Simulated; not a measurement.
# NOCH5, HSE06: a self-consistent calculation at fixed positions

Program: an electronic-structure code (development build), plane waves with its own PAW datasets. The system is an isolated atom, molecule or cluster in a periodic box.

## Input

Lengths are in Å, energies in eV and positions fractional. Keys for the starting density, mixing and convergence are left out.

```yaml
crystal:
  lattice:
    - [12.20206, 0.0, 0.0]
    - [0.0, 11.073073, 0.0]
    - [0.0, 0.0, 12.196321]
  atoms:
    - { symbol: "N", position: [0.541573681, 0.46572346, 0.607851722] }
    - { symbol: O, position: [0.449238936, 0.432557329, 0.548673295] }
    - { symbol: C, position: [0.462569105, 0.475202816, 0.440002461] }
    - { symbol: H, position: [0.54719857, 0.555129197, 0.604739879] }
    - { symbol: H, position: [0.608036173, 0.431927636, 0.571085061] }
    - { symbol: H, position: [0.535936075, 0.435284973, 0.404182698] }
    - { symbol: H, position: [0.469586325, 0.568072364, 0.438960982] }
    - { symbol: H, position: [0.391963827, 0.446076073, 0.392148278] }
kpoints:
  mp_grid: { grid: [1, 1, 1], shift: [0, 0, 0] }
magnetization:
  spin_polarized: false
scf:
  occupations: { method: cold, width: 0.09 }
hamiltonian:
  pseudopotentials: { kind: paw }
  xc: hse06
basis:
  ecutwfc: 420
```

## Result

- Free energy: -1280.0521 eV per cell, -160.0065 eV per atom (its zero depends on the PAW datasets)
- Valence electrons: 20
- k-points at the start of the run: 1
- Spin: not polarised

Electrons near each atom are the smooth valence density's integral over a sphere (radii in Å: N 1.02, O 0.95, C 1.06, H 0.66). The spheres may overlap, only waves up to 11 Å⁻¹ are summed, and the values aren't ionic charges.

| Atom | Electrons |
|---|---|
| N 1 | 5.61 |
| O 2 | 5.99 |
| C 3 | 4.86 |
| H 4 | 1.03 |
| H 5 | 1.01 |
| H 6 | 0.89 |
| H 7 | 0.97 |
| H 8 | 0.88 |

Long-wave Fourier components of the smooth valence density, as its integral over the cell times exp(-iG·r), in electrons:

| h k l | d, Å | Re | Im |
|---|---|---|---|
| 1 0 0 | 12.202 | -18.4 | -1.29 |
| 0 0 1 | 12.196 | -17.0 | 3.06 |
| 0 1 0 | 11.073 | -18.3 | -4.55 |
| 1 0 1 | 8.626 | 14.5 | -1.46 |
| 1 0 -1 | 8.626 | 16.9 | 4.27 |
| 1 1 0 | 8.200 | 16.3 | 5.25 |
| 1 -1 0 | 8.200 | 17.4 | -3.01 |
| 0 1 1 | 8.198 | 16.6 | 1.14 |
| 0 1 -1 | 8.198 | 14.6 | 6.73 |
| 1 1 1 | 6.805 | -13.6 | -2.12 |
| 1 1 -1 | 6.805 | -14.1 | -7.52 |
| 1 -1 1 | 6.805 | -12.8 | 4.90 |
| 1 -1 -1 | 6.805 | -17.0 | -0.21 |
| 2 0 0 | 6.101 | 14.3 | 2.22 |

This state isn't known to be the ground state.
